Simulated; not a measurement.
# Lu4Cl4O8H8, r2SCAN: a self-consistent calculation at fixed positions

Program: an electronic-structure code (development build), plane waves with its own PAW datasets. The cell is strained, with displaced atoms. It was generated, and needn't be a real material.

## Input

Lengths are in Å, energies in eV and positions fractional. Keys for the starting density, mixing and convergence are left out.

```yaml
crystal:
  lattice:
    - [6.333887, 0.093603, 0.019953]
    - [0.106358, 7.157837, 0.008617]
    - [-1.706825, -0.017762, 6.372834]
  atoms:
    - { symbol: Lu, position: [0.281121, 0.123409, 0.103665] }
    - { symbol: Lu, position: [0.282946, 0.628679, 0.108509] }
    - { symbol: Lu, position: [0.726424, 0.373098, 0.892168] }
    - { symbol: Lu, position: [0.719544, 0.87446, 0.889731] }
    - { symbol: Cl, position: [0.227723, 0.375362, 0.419145] }
    - { symbol: Cl, position: [0.225598, 0.876377, 0.423695] }
    - { symbol: Cl, position: [0.776345, 0.123675, 0.582582] }
    - { symbol: Cl, position: [0.77848, 0.627006, 0.579972] }
    - { symbol: O, position: [0.108546, 0.376723, 0.909827] }
    - { symbol: O, position: [0.105571, 0.874863, 0.904054] }
    - { symbol: O, position: [0.895858, 0.125049, 0.097239] }
    - { symbol: O, position: [0.89618, 0.626793, 0.096179] }
    - { symbol: H, position: [0.132732, 0.375408, 0.762691] }
    - { symbol: H, position: [0.132297, 0.875188, 0.764723] }
    - { symbol: H, position: [0.867618, 0.123292, 0.233473] }
    - { symbol: H, position: [0.870039, 0.622741, 0.234129] }
    - { symbol: O, position: [0.538513, 0.373698, 0.156733] }
    - { symbol: O, position: [0.543914, 0.874162, 0.159251] }
    - { symbol: O, position: [0.455796, 0.127944, 0.840393] }
    - { symbol: O, position: [0.461721, 0.626139, 0.843028] }
    - { symbol: H, position: [0.64229, 0.379994, 0.299641] }
    - { symbol: H, position: [0.637393, 0.873484, 0.299579] }
    - { symbol: H, position: [0.354808, 0.12386, 0.701771] }
    - { symbol: H, position: [0.358811, 0.624457, 0.704281] }
kpoints:
  mp_grid: { grid: [3, 3, 3], shift: [0.0, 0.5, 0.0] }
magnetization:
  spin_polarized: false
scf:
  occupations: { method: fermi_dirac }
  lower_state_search: "off"
hamiltonian:
  pseudopotentials: { kind: paw }
  xc: r2scan
basis:
  ecutwfc: 500
```

## Result

- Free energy: -68018.1405 eV per cell, -2834.0892 eV per atom (its zero depends on the PAW datasets)
- Energy extrapolated to zero smearing: -68018.1405 eV per cell
- Valence electrons: 184
- k-points at the start of the run: 14
- Spin: not polarised

Electrons near each atom are the smooth valence density's integral over a sphere (radii in Å: Lu 1.40, Cl 1.28, O 0.95, H 0.66). The spheres may overlap, only waves up to 11 Å⁻¹ are summed, and the values aren't ionic charges.

| Atom | Electrons |
|---|---|
| Lu 1 | 22.79 |
| Lu 2 | 22.78 |
| Lu 3 | 22.76 |
| Lu 4 | 22.76 |
| Cl 5 | 6.26 |
| Cl 6 | 6.26 |
| Cl 7 | 6.27 |
| Cl 8 | 6.27 |
| O 9 | 5.87 |
| O 10 | 5.91 |
| O 11 | 5.91 |
| O 12 | 5.91 |
| H 13 | 0.92 |
| H 14 | 1.03 |
| H 15 | 1.07 |
| H 16 | 1.05 |
| O 17 | 5.87 |
| O 18 | 5.91 |
| O 19 | 5.90 |
| O 20 | 5.90 |
| H 21 | 0.96 |
| H 22 | 1.06 |
| H 23 | 1.03 |
| H 24 | 1.02 |

Long-wave Fourier components of the smooth valence density, as its integral over the cell times exp(-iG·r), in electrons:

| h k l | d, Å | Re | Im |
|---|---|---|---|
| 0 1 0 | 7.155 | 0.73 | 0.52 |
| 0 0 1 | 6.378 | 79.3 | 0.62 |
| 1 0 0 | 6.121 | -16.5 | -0.02 |
| 1 0 -1 | 5.118 | 34.3 | -0.99 |
| 0 1 1 | 4.767 | 0.73 | 0.23 |
| 0 1 -1 | 4.756 | -0.14 | -0.78 |
| 1 1 0 | 4.720 | -0.18 | -0.94 |
| 1 -1 0 | 4.586 | -0.64 | 0.29 |
| 1 1 -1 | 4.208 | -0.21 | -0.31 |
| 1 -1 -1 | 4.119 | -0.70 | -0.06 |
| 1 0 1 | 3.942 | -52.5 | 0.20 |
| 0 2 0 | 3.578 | -1.37 | 0.01 |
| 1 1 1 | 3.482 | -0.01 | -1.94 |
| 1 -1 1 | 3.423 | -0.44 | 0.05 |

This state isn't known to be the ground state.
